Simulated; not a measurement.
# Al4I2La4, r2SCAN: a self-consistent calculation at fixed positions

Program: an electronic-structure code (development build), plane waves with its own PAW datasets. The cell is strained, with displaced atoms. It was generated, and needn't be a real material.

## Input

Lengths are in Å, energies in eV and positions fractional. Keys for the starting density, mixing and convergence are left out.

```yaml
crystal:
  lattice:
    - [4.371522, -0.027623, -0.100083]
    - [-2.209683, 3.807366, 0.12066]
    - [-0.403029, 0.328371, 17.712817]
  atoms:
    - { symbol: Al, position: [0.685244, 0.3694, 0.004532] }
    - { symbol: Al, position: [0.319338, 0.67589, 0.515291] }
    - { symbol: Al, position: [0.660579, 0.271105, 0.495877] }
    - { symbol: Al, position: [0.331114, 0.694093, 0.993947] }
    - { symbol: I, position: [0.306531, 0.634889, 0.256802] }
    - { symbol: I, position: [0.675046, 0.346902, 0.74582] }
    - { symbol: La, position: [0.98599, 0.003652, 0.115712] }
    - { symbol: La, position: [0.025507, 0.036996, 0.618113] }
    - { symbol: La, position: [0.02286, 0.969055, 0.385237] }
    - { symbol: La, position: [1.4e-05, 0.948791, 0.888941] }
kpoints:
  mp_grid: { grid: [5, 5, 1], shift: [0.0, 0.5, 0.0] }
magnetization:
  spin_polarized: false
scf:
  occupations: { method: gaussian, width: 0.0446 }
  lower_state_search: "off"
hamiltonian:
  pseudopotentials: { kind: paw }
  xc: r2scan
basis:
  ecutwfc: 500
```

## Result

- Free energy: -42284.2599 eV per cell, -4228.4260 eV per atom (its zero depends on the PAW datasets)
- Energy extrapolated to zero smearing: -42284.2584 eV per cell
- Valence electrons: 90
- k-points at the start of the run: 13
- Spin: not polarised

Electrons near each atom are the smooth valence density's integral over a sphere (radii in Å: Al 1.40, I 1.40, La 1.40). The spheres may overlap, only waves up to 11 Å⁻¹ are summed, and the values aren't ionic charges.

| Atom | Electrons |
|---|---|
| Al 1 | 2.32 |
| Al 2 | 2.34 |
| Al 3 | 2.33 |
| Al 4 | 2.33 |
| I 5 | 15.15 |
| I 6 | 15.15 |
| La 7 | 8.18 |
| La 8 | 8.23 |
| La 9 | 8.20 |
| La 10 | 8.24 |

Long-wave Fourier components of the smooth valence density, as the integral over the cell of the density times exp(-iG·r), in electrons:

| h k l | d, Å | Re | Im |
|---|---|---|---|
| 0 0 1 | 17.690 | -0.87 | 0.17 |
| 0 0 2 | 8.845 | -16.3 | 0.08 |
| 0 0 3 | 5.897 | 3.90 | 0.50 |
| 0 0 4 | 4.423 | 6.28 | 0.09 |
| 1 -1 0 | 3.804 | 7.38 | -2.66 |
| 0 1 0 | 3.791 | 4.90 | 0.70 |
| 1 0 0 | 3.766 | 10.2 | -1.75 |
| 1 -1 -1 | 3.764 | -20.0 | -0.32 |
| 0 1 1 | 3.735 | 18.9 | 2.42 |
| 1 0 -1 | 3.700 | 21.6 | 3.22 |
| 0 1 -1 | 3.680 | -18.5 | 0.79 |
| 1 -1 1 | 3.675 | 21.5 | -0.34 |
| 1 0 1 | 3.668 | -20.3 | 0.56 |
| 1 -1 -2 | 3.570 | 8.15 | 0.28 |

This state isn't known to be the ground state.
